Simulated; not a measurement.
# Ni5ZnSe, BLYP: a self-consistent calculation at fixed positions

Program: an electronic-structure code (development build), plane waves with its own PAW datasets. The cell is a known structure type with other elements put in, then strained and with its atoms displaced. It was generated, and needn't be a real material.

## Input

Lengths are in Å, energies in eV and positions fractional. Keys for the starting density, mixing and convergence are left out.

```yaml
crystal:
  lattice:
    - [3.822268, -0.002138, 0.002892]
    - [-0.002138, 3.808342, -0.014378]
    - [0.005079, -0.025253, 6.66933]
  atoms:
    - { symbol: Ni, position: [0.553349, 0.024065, 0.756063] }
    - { symbol: Ni, position: [0.940449, 0.450041, 0.737105] }
    - { symbol: Ni, position: [0.455959, 0.979725, 0.228184] }
    - { symbol: Ni, position: [0.008827, 0.507247, 0.272531] }
    - { symbol: Ni, position: [0.942047, 0.055921, 0.008061] }
    - { symbol: Zn, position: [0.581585, 0.527636, 0.041568] }
    - { symbol: Se, position: [0.005181, 0.997263, 0.468988] }
kpoints:
  mp_grid: { grid: [5, 5, 3], shift: [0.0, 0.5, 0.5] }
magnetization:
  spin_polarized: false
scf:
  occupations: { method: fermi_dirac }
  lower_state_search: "off"
hamiltonian:
  pseudopotentials: { kind: paw }
  xc: blyp
basis:
  ecutwfc: 420
```

## Result

- Free energy: -38048.6525 eV per cell, -5435.5218 eV per atom (its zero depends on the PAW datasets)
- Energy extrapolated to zero smearing: -38048.5359 eV per cell
- Valence electrons: 118
- k-points at the start of the run: 38
- Spin: not polarised

Electrons near each atom are the smooth valence density's integral over a sphere (radii in Å: Ni 1.38, Zn 1.40, Se 1.40). The spheres may overlap, only waves up to 11 Å⁻¹ are summed, and the values aren't ionic charges.

| Atom | Electrons |
|---|---|
| Ni 1 | 17.63 |
| Ni 2 | 17.64 |
| Ni 3 | 17.93 |
| Ni 4 | 17.93 |
| Ni 5 | 17.92 |
| Zn 6 | 11.90 |
| Se 7 | 15.28 |

Long-wave Fourier components of the smooth valence density, as its integral over the cell times exp(-iG·r), in electrons:

| h k l | d, Å | Re | Im |
|---|---|---|---|
| 0 0 1 | 6.669 | 12.4 | -6.27 |
| 1 0 0 | 3.822 | 18.4 | 15.2 |
| 0 1 0 | 3.808 | 17.5 | -7.64 |
| 0 0 2 | 3.335 | -23.2 | -2.59 |
| 1 0 1 | 3.318 | -24.2 | 7.41 |
| 0 1 -1 | 3.318 | -10.0 | -3.23 |
| 1 0 -1 | 3.314 | 2.34 | 10.6 |
| 0 1 1 | 3.296 | 8.41 | -3.15 |
| 1 -1 0 | 2.699 | -23.9 | 5.15 |
| 1 1 0 | 2.696 | -16.9 | -11.0 |
| 0 1 -2 | 2.518 | 13.5 | -1.59 |
| 1 0 2 | 2.515 | 16.6 | 12.4 |
| 1 0 -2 | 2.511 | 12.4 | -7.03 |
| 1 -1 1 | 2.508 | 3.77 | 1.82 |

This state isn't known to be the ground state.
